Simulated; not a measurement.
# Se4Tl2Al2, a composed functional: a self-consistent calculation at fixed positions

Program: an electronic-structure code (development build), plane waves with its own PAW datasets. The cell is a known structure type with other elements put in, then strained and with its atoms displaced. It was generated, and needn't be a real material.

## Input

Lengths are in Å, energies in eV and positions fractional. Keys for the starting density, mixing and convergence are left out.

```yaml
crystal:
  lattice:
    - [3.221983, 5.573229, -0.146468]
    - [-3.209566, 5.56606, -0.047376]
    - [-3.298851, 1.756794, 5.504301]
  atoms:
    - { symbol: Se, position: [0.504504, 0.521405, 0.996708] }
    - { symbol: Se, position: [0.998183, 0.493903, 0.011533] }
    - { symbol: Se, position: [0.500117, 0.02027, 0.997496] }
    - { symbol: Se, position: [0.500966, 0.006267, 0.508349] }
    - { symbol: Tl, position: [0.141427, 0.736787, 0.386313] }
    - { symbol: Tl, position: [0.884343, 0.236187, 0.631072] }
    - { symbol: Al, position: [0.373586, 0.239877, 0.137422] }
    - { symbol: Al, position: [0.629527, 0.733886, 0.866681] }
kpoints:
  mp_grid: { grid: [4, 4, 4], shift: [0.0, 0.5, 0.0] }
magnetization:
  spin_polarized: false
scf:
  occupations: { method: gaussian, width: 0.0343 }
  lower_state_search: "off"
hamiltonian:
  pseudopotentials: { kind: paw }
  xc:
    exchange: { pbe: { weight: 1.0, kappa: 0.592, mu: 0.1022 } }
    correlation: pbesol
basis:
  ecutwfc: 420
```

## Result

- Free energy: -45188.9894 eV per cell, -5648.6237 eV per atom (its zero depends on the PAW datasets)
- Energy extrapolated to zero smearing: -45188.9894 eV per cell
- Valence electrons: 96
- k-points at the start of the run: 32
- Spin: not polarised

Electrons near each atom are the smooth valence density's integral over a sphere (radii in Å: Se 1.40, Tl 1.40, Al 1.40). The spheres may overlap, only waves up to 11 Å⁻¹ are summed, and the values aren't ionic charges.

| Atom | Electrons |
|---|---|
| Se 1 | 15.63 |
| Se 2 | 15.71 |
| Se 3 | 15.55 |
| Se 4 | 15.59 |
| Tl 5 | 11.08 |
| Tl 6 | 11.07 |
| Al 7 | 4.34 |
| Al 8 | 4.95 |

Long-wave Fourier components of the smooth valence density, as its integral over the cell times exp(-iG·r), in electrons:

| h k l | d, Å | Re | Im |
|---|---|---|---|
| 0 0 1 | 5.483 | 15.9 | 1.03 |
| 1 1 0 | 5.330 | -15.9 | -0.70 |
| 0 1 1 | 5.286 | -16.5 | 2.02 |
| 1 0 0 | 5.207 | -16.4 | -0.46 |
| 1 0 -1 | 4.710 | 0.28 | 2.67 |
| 0 1 0 | 4.589 | -0.04 | -0.95 |
| 1 1 1 | 4.537 | -0.75 | -1.35 |
| 1 1 -1 | 3.364 | -16.8 | -2.92 |
| 0 1 2 | 3.322 | -16.7 | -0.26 |
| 1 0 1 | 3.241 | -16.0 | 0.55 |
| 2 1 0 | 3.216 | 16.0 | -1.58 |
| 1 -1 -1 | 3.215 | 15.9 | -1.62 |
| 1 2 1 | 3.212 | 16.7 | 5.28 |
| 1 0 -2 | 2.889 | -30.0 | 1.46 |

This state isn't known to be the ground state.
